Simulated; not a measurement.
# Ru4Tm3Be4, PBE: a self-consistent calculation at fixed positions

Program: an electronic-structure code (development build), plane waves with its own PAW datasets. The cell is a known structure type with other elements put in, then strained and with its atoms displaced. It was generated, and needn't be a real material.

## Input

Lengths are in Å, energies in eV and positions fractional. Keys for the starting density, mixing and convergence are left out.

```yaml
crystal:
  lattice:
    - [-0.004746, -0.036756, 3.795019]
    - [0.083044, -6.089333, 0.058637]
    - [6.227901, 2.976592, -1.93471]
  atoms:
    - { symbol: Ru, position: [0.357419, 0.149253, 0.669423] }
    - { symbol: Ru, position: [0.67102, 0.868319, 0.361581] }
    - { symbol: Ru, position: [0.341084, 0.528949, 0.66696] }
    - { symbol: Ru, position: [0.667761, 0.468225, 0.33541] }
    - { symbol: Tm, position: [0.146626, 0.133426, 0.277432] }
    - { symbol: Tm, position: [0.910117, 0.869145, 0.770418] }
    - { symbol: Be, position: [0.466542, 0.806055, 0.988568] }
    - { symbol: Be, position: [0.492809, 0.212441, 0.021961] }
    - { symbol: Be, position: [0.211015, 0.710512, 0.449058] }
    - { symbol: Be, position: [0.795222, 0.280461, 0.551097] }
    - { symbol: Tm, position: [0.998792, 0.493157, 0.984111] }
kpoints:
  mp_grid: { grid: [5, 3, 3], shift: [0.5, 0.0, 0.0] }
magnetization:
  spin_polarized: false
scf:
  occupations: { method: fermi_dirac }
  lower_state_search: "off"
hamiltonian:
  pseudopotentials: { kind: paw }
  xc: pbe
basis:
  ecutwfc: 420
```

## Result

- Free energy: -62617.7213 eV per cell, -5692.5201 eV per atom (its zero depends on the PAW datasets)
- Energy extrapolated to zero smearing: -62617.1934 eV per cell
- Valence electrons: 141
- k-points at the start of the run: 23
- Spin: not polarised

Electrons near each atom are the smooth valence density's integral over a sphere (radii in Å: Ru 1.40, Tm 1.40, Be 1.31). The spheres may overlap, only waves up to 11 Å⁻¹ are summed, and the values aren't ionic charges.

| Atom | Electrons |
|---|---|
| Ru 1 | 15.60 |
| Ru 2 | 15.56 |
| Ru 3 | 15.79 |
| Ru 4 | 15.70 |
| Tm 5 | 21.48 |
| Tm 6 | 21.40 |
| Be 7 | 2.41 |
| Be 8 | 2.55 |
| Be 9 | 2.72 |
| Be 10 | 2.88 |
| Tm 11 | 21.12 |

Long-wave Fourier components of the smooth valence density, as its integral over the cell times exp(-iG·r), in electrons:

| h k l | d, Å | Re | Im |
|---|---|---|---|
| 0 0 1 | 6.265 | -10.4 | 3.76 |
| 0 1 0 | 5.535 | -2.27 | -2.36 |
| 0 1 -1 | 5.417 | 0.38 | 4.38 |
| 1 0 -1 | 3.635 | 19.4 | -2.46 |
| 1 0 0 | 3.629 | 17.2 | -3.27 |
| 0 1 1 | 3.489 | -28.1 | 0.73 |
| 0 1 -2 | 3.401 | -20.7 | -2.61 |
| 1 1 -1 | 3.248 | 30.7 | -0.98 |
| 1 -1 0 | 3.192 | 26.8 | -5.46 |
| 0 0 2 | 3.133 | -29.6 | 14.3 |
| 0 2 -1 | 3.043 | 18.3 | 3.99 |
| 1 1 0 | 2.898 | -20.5 | 1.69 |
| 1 1 -2 | 2.870 | -25.6 | 2.57 |
| 1 -1 -1 | 2.864 | -23.6 | 0.51 |

This state isn't known to be the ground state.
